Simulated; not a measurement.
# Sn3Lu3Au3, PBE: a self-consistent calculation at fixed positions

Program: an electronic-structure code (development build), plane waves with its own PAW datasets. The cell is a slab in vacuum. It was generated, and needn't be a real material.

## Input

Lengths are in Å, energies in eV and positions fractional. Keys for the starting density, mixing and convergence are left out.

```yaml
crystal:
  lattice:
    - [4.624549, 0.0, 0.0]
    - [2.312299, -4.009798, 0.0]
    - [0.0, 0.0, 19.158552]
  atoms:
    - { symbol: Sn, position: [0.093372, 0.059783, 0.053245] }
    - { symbol: Sn, position: [0.454061, 0.343391, 0.255272] }
    - { symbol: Sn, position: [0.801789, 0.652246, 0.457939] }
    - { symbol: Lu, position: [0.765736, 0.717029, 0.151352] }
    - { symbol: Lu, position: [0.131626, 0.983842, 0.357415] }
    - { symbol: Lu, position: [0.481429, 0.284774, 0.553488] }
    - { symbol: Au, position: [0.431377, 0.398637, 0.10016] }
    - { symbol: Au, position: [0.781181, 0.684224, 0.304682] }
    - { symbol: Au, position: [0.140982, 0.964571, 0.511282] }
kpoints:
  mp_grid: { grid: [5, 5, 1], shift: [0.0, 0.0, 0.0] }
magnetization:
  spin_polarized: false
scf:
  occupations: { method: fermi_dirac }
  lower_state_search: "off"
hamiltonian:
  pseudopotentials: { kind: paw }
  xc: pbe
basis:
  ecutwfc: 420
```

## Result

- Free energy: -101722.0141 eV per cell, -11302.4460 eV per atom (its zero depends on the PAW datasets)
- Energy extrapolated to zero smearing: -101721.9393 eV per cell
- Valence electrons: 174
- k-points at the start of the run: 13
- Spin: not polarised

Electrons near each atom are the smooth valence density's integral over a sphere (radii in Å: Sn 1.40, Lu 1.40, Au 1.40). The spheres may overlap, only waves up to 11 Å⁻¹ are summed, and the values aren't ionic charges.

| Atom | Electrons |
|---|---|
| Sn 1 | 12.22 |
| Sn 2 | 12.31 |
| Sn 3 | 12.34 |
| Lu 4 | 22.88 |
| Lu 5 | 22.87 |
| Lu 6 | 22.84 |
| Au 7 | 17.98 |
| Au 8 | 18.05 |
| Au 9 | 18.04 |

Long-wave Fourier components of the smooth valence density, as its integral over the cell times exp(-iG·r), in electrons:

| h k l | d, Å | Re | Im |
|---|---|---|---|
| 0 0 1 | 19.159 | -35.0 | -80.5 |
| 0 0 2 | 9.579 | 23.8 | -23.0 |
| 0 0 3 | 6.386 | -21.6 | -7.83 |
| 0 0 4 | 4.790 | -6.51 | -47.9 |
| 0 1 0 | 4.010 | 6.04 | 6.18 |
| 1 1 0 | 4.006 | 0.44 | 3.39 |
| 1 0 0 | 4.006 | -3.35 | 0.87 |
| 0 1 1 | 3.925 | 5.70 | 6.27 |
| 0 1 -1 | 3.925 | -40.4 | -1.30 |
| 1 1 1 | 3.921 | -15.9 | 15.8 |
| 1 1 -1 | 3.921 | -1.89 | -9.38 |
| 1 0 1 | 3.921 | 9.35 | 3.23 |
| 1 0 -1 | 3.921 | -17.9 | 16.4 |
| 0 0 5 | 3.832 | -38.6 | 35.8 |

This state isn't known to be the ground state.
